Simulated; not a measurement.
# FeO3Ba, r2SCAN: a self-consistent calculation at fixed positions

Program: an electronic-structure code (development build), plane waves with its own PAW datasets. The cell is strained, with displaced atoms. It was generated, and needn't be a real material.

## Input

Lengths are in Å, energies in eV and positions fractional. Keys for the starting density, mixing and convergence are left out.

```yaml
crystal:
  lattice:
    - [4.078056, -0.019238, -0.001268]
    - [-0.019238, 4.076614, 0.014]
    - [-0.001268, 0.014, 4.058142]
  atoms:
    - { symbol: Fe, position: [0.47667, 0.553153, 0.46284] }
    - { symbol: O, position: [0.527361, 0.45488, 0.980922] }
    - { symbol: O, position: [0.963553, 0.456888, 0.508328] }
    - { symbol: O, position: [0.526274, 0.031765, 0.467284] }
    - { symbol: Ba, position: [0.024262, 0.009075, 0.023693] }
kpoints:
  mp_grid: { grid: [5, 5, 5], shift: [0.5, 0.0, 0.0] }
magnetization:
  spin_polarized: true
scf:
  occupations: { method: fermi_dirac }
hamiltonian:
  pseudopotentials: { kind: paw }
  xc: r2scan
basis:
  ecutwfc: 500
```

## Result

- Free energy: -12157.9285 eV per cell, -2431.5857 eV per atom (its zero depends on the PAW datasets)
- Energy extrapolated to zero smearing: -12157.9084 eV per cell
- Valence electrons: 44
- k-points at the start of the run: 63
- Spin: collinear
- Total spin moment of the cell: about 4.0 μB

Electrons near each atom are the smooth valence density's integral over a sphere (radii in Å: Fe 1.40, O 0.95, Ba 1.40). The spheres may overlap, only waves up to 11 Å⁻¹ are summed, and the values aren't ionic charges. The spin moments are the program's own, from other spheres that don't overlap.

| Atom | Electrons | Spin moment, μB |
|---|---|---|
| Fe 1 | 15.56 | 3.40 |
| O 2 | 5.60 | 0.08 |
| O 3 | 5.59 | 0.08 |
| O 4 | 5.62 | 0.15 |
| Ba 5 | 7.41 | 0.00 |

Long-wave Fourier components of the smooth valence density, as its integral over the cell times exp(-iG·r), in electrons:

| h k l | d, Å | Re | Im |
|---|---|---|---|
| 1 0 0 | 4.078 | -12.5 | 0.25 |
| 0 1 0 | 4.076 | -11.6 | 0.02 |
| 0 0 1 | 4.058 | -12.2 | -3.92 |
| 1 -1 0 | 2.897 | 8.02 | 2.87 |
| 0 1 1 | 2.886 | 9.80 | -2.56 |
| 1 0 -1 | 2.877 | 9.66 | -2.50 |
| 1 0 1 | 2.876 | 8.78 | 2.76 |
| 1 1 0 | 2.869 | 10.1 | -2.76 |
| 0 1 -1 | 2.866 | 8.06 | -3.19 |
| 1 -1 -1 | 2.364 | 3.05 | -4.87 |
| 1 -1 1 | 2.352 | 5.30 | -7.44 |
| 1 1 1 | 2.348 | 2.73 | 0.76 |
| 1 1 -1 | 2.338 | 3.03 | 3.73 |
| 2 0 0 | 2.039 | 17.7 | 1.52 |

This state isn't known to be the ground state.
